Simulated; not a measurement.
# SrFe4As4, PBE: a self-consistent calculation at fixed positions

Program: an electronic-structure code (development build), plane waves with its own PAW datasets. The cell is a crystal's, with a point defect. It was generated, and needn't be a real material.

## Input

Lengths are in Å, energies in eV and positions fractional. Keys for the starting density, mixing and convergence are left out.

```yaml
crystal:
  lattice:
    - [-1.875314, 1.918438, 6.138366]
    - [3.929471, 0.109891, 0.021885]
    - [0.219783, 7.687558, 0.065374]
  atoms:
    - { symbol: Sr, position: [0.005279, 0.00402, 0.002455] }
    - { symbol: Fe, position: [0.500914, 0.760463, 0.875449] }
    - { symbol: Fe, position: [0.499585, 0.737247, 0.369569] }
    - { symbol: Fe, position: [0.505737, 0.222771, 0.624839] }
    - { symbol: Fe, position: [0.488746, 0.248818, 0.132921] }
    - { symbol: As, position: [0.709926, 0.360084, 0.328106] }
    - { symbol: As, position: [0.720629, 0.361732, 0.814391] }
    - { symbol: As, position: [0.280862, 0.637525, 0.184765] }
    - { symbol: As, position: [0.283399, 0.624647, 0.680096] }
kpoints:
  mp_grid: { grid: [3, 5, 3], shift: [0.5, 0.0, 0.0] }
magnetization:
  spin_polarized: false
scf:
  occupations: { method: fermi_dirac }
  lower_state_search: "off"
hamiltonian:
  pseudopotentials: { kind: paw }
  xc: pbe
basis:
  ecutwfc: 420
```

## Result

- Free energy: -40892.9985 eV per cell, -4543.6665 eV per atom (its zero depends on the PAW datasets)
- Energy extrapolated to zero smearing: -40892.8164 eV per cell
- Valence electrons: 134
- k-points at the start of the run: 23
- Spin: not polarised

Electrons near each atom are the smooth valence density's integral over a sphere (radii in Å: Sr 1.40, Fe 1.40, As 1.40). The spheres may overlap, only waves up to 11 Å⁻¹ are summed, and the values aren't ionic charges.

| Atom | Electrons |
|---|---|
| Sr 1 | 8.03 |
| Fe 2 | 15.94 |
| Fe 3 | 16.00 |
| Fe 4 | 16.02 |
| Fe 5 | 15.94 |
| As 6 | 14.40 |
| As 7 | 14.27 |
| As 8 | 14.38 |
| As 9 | 14.30 |

Long-wave Fourier components of the smooth valence density, as its integral over the cell times exp(-iG·r), in electrons:

| h k l | d, Å | Re | Im |
|---|---|---|---|
| 0 0 1 | 7.293 | 6.77 | -0.69 |
| 1 0 0 | 6.132 | -61.8 | -0.83 |
| 1 0 1 | 5.643 | 6.38 | -0.56 |
| 1 0 -1 | 4.103 | 8.82 | -2.80 |
| 0 1 0 | 3.749 | -22.3 | -0.80 |
| 1 -1 0 | 3.727 | -22.9 | 0.65 |
| 1 0 2 | 3.681 | -20.5 | 0.09 |
| 0 0 2 | 3.647 | -25.2 | 0.47 |
| 0 1 1 | 3.548 | 6.93 | 3.08 |
| 1 -1 1 | 3.384 | 5.66 | -2.56 |
| 1 -1 -1 | 3.257 | 7.00 | 4.34 |
| 2 0 1 | 3.208 | 6.13 | 0.54 |
| 0 1 -1 | 3.155 | 4.96 | -0.55 |
| 2 0 0 | 3.066 | 13.6 | -0.18 |

This state isn't known to be the ground state.
